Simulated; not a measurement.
# Ni2Cd2, PBE: a self-consistent calculation at fixed positions

Program: an electronic-structure code (development build), plane waves with its own PAW datasets. The cell is a known structure type with other elements put in, at an estimated volume. It was generated, and needn't be a real material.

## Input

Lengths are in Å, energies in eV and positions fractional. Keys for the starting density, mixing and convergence are left out.

```yaml
crystal:
  lattice:
    - [2.7993706, 0.0, 0.0]
    - [0.0, 2.7993706, 0.0]
    - [0.0, 0.0, 8.63139202]
  atoms:
    - { symbol: Ni, position: [0.0, 0.5, 0.608], spin: 2, spin_axis: [0.44721, 0.0, 0.89443] }
    - { symbol: Ni, position: [0.5, 0.0, 0.392], spin: 2, spin_axis: [0.44721, 0.0, -0.89443] }
    - { symbol: Cd, position: [0.0, 0.5, 0.13] }
    - { symbol: Cd, position: [0.5, 0.0, 0.87] }
kpoints:
  mp_grid: { grid: [6, 6, 2], shift: [0.0, 0.0, 0.0] }
magnetization:
  noncollinear: true
  spin_orbit: false
scf:
  occupations: { method: fermi_dirac, width: 0.0137 }
hamiltonian:
  pseudopotentials: { kind: paw }
  xc: pbe
basis:
  ecutwfc: 420
```

## Result

- Free energy: -28187.0737 eV per cell, -7046.7684 eV per atom (its zero depends on the PAW datasets)
- Energy extrapolated to zero smearing: -28187.0715 eV per cell
- Valence electrons: 76
- k-points at the start of the run: 20
- Spin: spinor wavefunctions
- Total spin moment of the cell: about (0.6, 0.0, 0.0) μB

Electrons near each atom are the smooth valence density's integral over a sphere (radii in Å: Ni 1.38, Cd 1.40). The spheres may overlap, only waves up to 11 Å⁻¹ are summed, and the values aren't ionic charges. The spin moments are the program's own, under a smooth weight round each atom that overlaps its neighbours', so an atom can show some of a neighbour's spin and they needn't add up to the total.

| Atom | Electrons | Spin moment (x, y, z), μB |
|---|---|---|
| Ni 1 | 17.22 | 0.34, 0.00, 0.00 |
| Ni 2 | 17.22 | 0.34, 0.00, 0.00 |
| Cd 3 | 18.89 | -0.01, 0.00, 0.00 |
| Cd 4 | 18.89 | -0.01, 0.00, 0.00 |

Long-wave Fourier components of the smooth valence density, as its integral over the cell times exp(-iG·r), in electrons:

| h k l | d, Å | Re | Im |
|---|---|---|---|
| 0 0 1 | 8.631 | -1.13 | 0.00 |
| 0 0 2 | 4.316 | 4.56 | 0.00 |
| 0 0 3 | 2.877 | -8.14 | 0.00 |
| 0 1 1 | 2.663 | 0.00 | 1.92 |
| 0 1 -1 | 2.663 | 0.00 | -1.92 |
| 1 0 1 | 2.663 | 0.00 | -1.92 |
| 1 0 -1 | 2.663 | 0.00 | 1.92 |
| 0 1 2 | 2.349 | 0.00 | 45.0 |
| 0 1 -2 | 2.349 | 0.00 | -45.0 |
| 1 0 2 | 2.349 | 0.00 | -45.0 |
| 1 0 -2 | 2.349 | 0.00 | 45.0 |
| 0 0 4 | 2.158 | -40.2 | 0.00 |
| 0 1 3 | 2.006 | 0.00 | -6.95 |
| 0 1 -3 | 2.006 | 0.00 | 6.95 |

This state isn't known to be the ground state.
